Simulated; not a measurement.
# Bi2Fe2S6, PBE: a self-consistent calculation at fixed positions

Program: an electronic-structure code (development build), plane waves with its own PAW datasets. The cell is a known structure type with other elements put in, at an estimated volume. It was generated, and needn't be a real material.

## Input

Lengths are in Å, energies in eV and positions fractional. Keys for the starting density, mixing and convergence are left out.

```yaml
crystal:
  lattice:
    - [3.656564, 0.0, 0.0]
    - [1.828282, -5.948352, 0.0]
    - [0.0, 0.0, -8.692051]
  atoms:
    - { symbol: Bi, position: [0.7457, 0.5086, 0.75] }
    - { symbol: Bi, position: [0.2543, 0.4914, 0.25] }
    - { symbol: Fe, position: [0.0, 0.0, 0.0] }
    - { symbol: Fe, position: [0.0, 0.0, 0.5] }
    - { symbol: S, position: [0.0842, 0.8316, 0.75] }
    - { symbol: S, position: [0.9158, 0.1684, 0.25] }
    - { symbol: S, position: [0.6278, 0.7444, 0.0563] }
    - { symbol: S, position: [0.3722, 0.2556, 0.5563] }
    - { symbol: S, position: [0.3722, 0.2556, 0.9437] }
    - { symbol: S, position: [0.6278, 0.7444, 0.4437] }
kpoints:
  mp_grid: { grid: [5, 3, 2], shift: [0.5, 0.0, 0.0] }
magnetization:
  spin_polarized: false
scf:
  occupations: { method: methfessel_paxton, width: 0.0294 }
  lower_state_search: "off"
hamiltonian:
  pseudopotentials: { kind: paw }
  xc: pbe
basis:
  ecutwfc: 420
```

## Result

- Free energy: -39167.9478 eV per cell, -3916.7948 eV per atom (its zero depends on the PAW datasets)
- Energy extrapolated to zero smearing: -39167.9476 eV per cell
- Valence electrons: 98
- k-points at the start of the run: 16
- Spin: not polarised

Electrons near each atom are the smooth valence density's integral over a sphere (radii in Å: Bi 1.40, Fe 1.40, S 1.32). The spheres may overlap, only waves up to 11 Å⁻¹ are summed, and the values aren't ionic charges.

| Atom | Electrons |
|---|---|
| Bi 1 | 12.69 |
| Bi 2 | 12.69 |
| Fe 3 | 15.67 |
| Fe 4 | 15.67 |
| S 5 | 5.36 |
| S 6 | 5.36 |
| S 7 | 5.28 |
| S 8 | 5.28 |
| S 9 | 5.28 |
| S 10 | 5.28 |

Long-wave Fourier components of the smooth valence density, as its integral over the cell times exp(-iG·r), in electrons:

| h k l | d, Å | Re | Im |
|---|---|---|---|
| 0 1 0 | 5.948 | 8.52 | 0.00 |
| 0 1 1 | 4.909 | -2.79 | 0.00 |
| 0 1 -1 | 4.909 | 2.79 | 0.00 |
| 0 0 2 | 4.346 | 9.90 | 0.00 |
| 0 1 2 | 3.509 | 39.2 | 0.00 |
| 0 1 -2 | 3.509 | 39.2 | 0.00 |
| 1 0 0 | 3.495 | 20.6 | 0.00 |
| 1 1 0 | 3.495 | 20.6 | 0.00 |
| 1 0 1 | 3.243 | -11.0 | 0.00 |
| 1 0 -1 | 3.243 | 11.0 | 0.00 |
| 1 1 1 | 3.243 | 11.0 | 0.00 |
| 1 1 -1 | 3.243 | -11.0 | 0.00 |
| 0 2 0 | 2.974 | 25.1 | 0.00 |
| 0 2 1 | 2.814 | -2.58 | 0.00 |

This state isn't known to be the ground state.
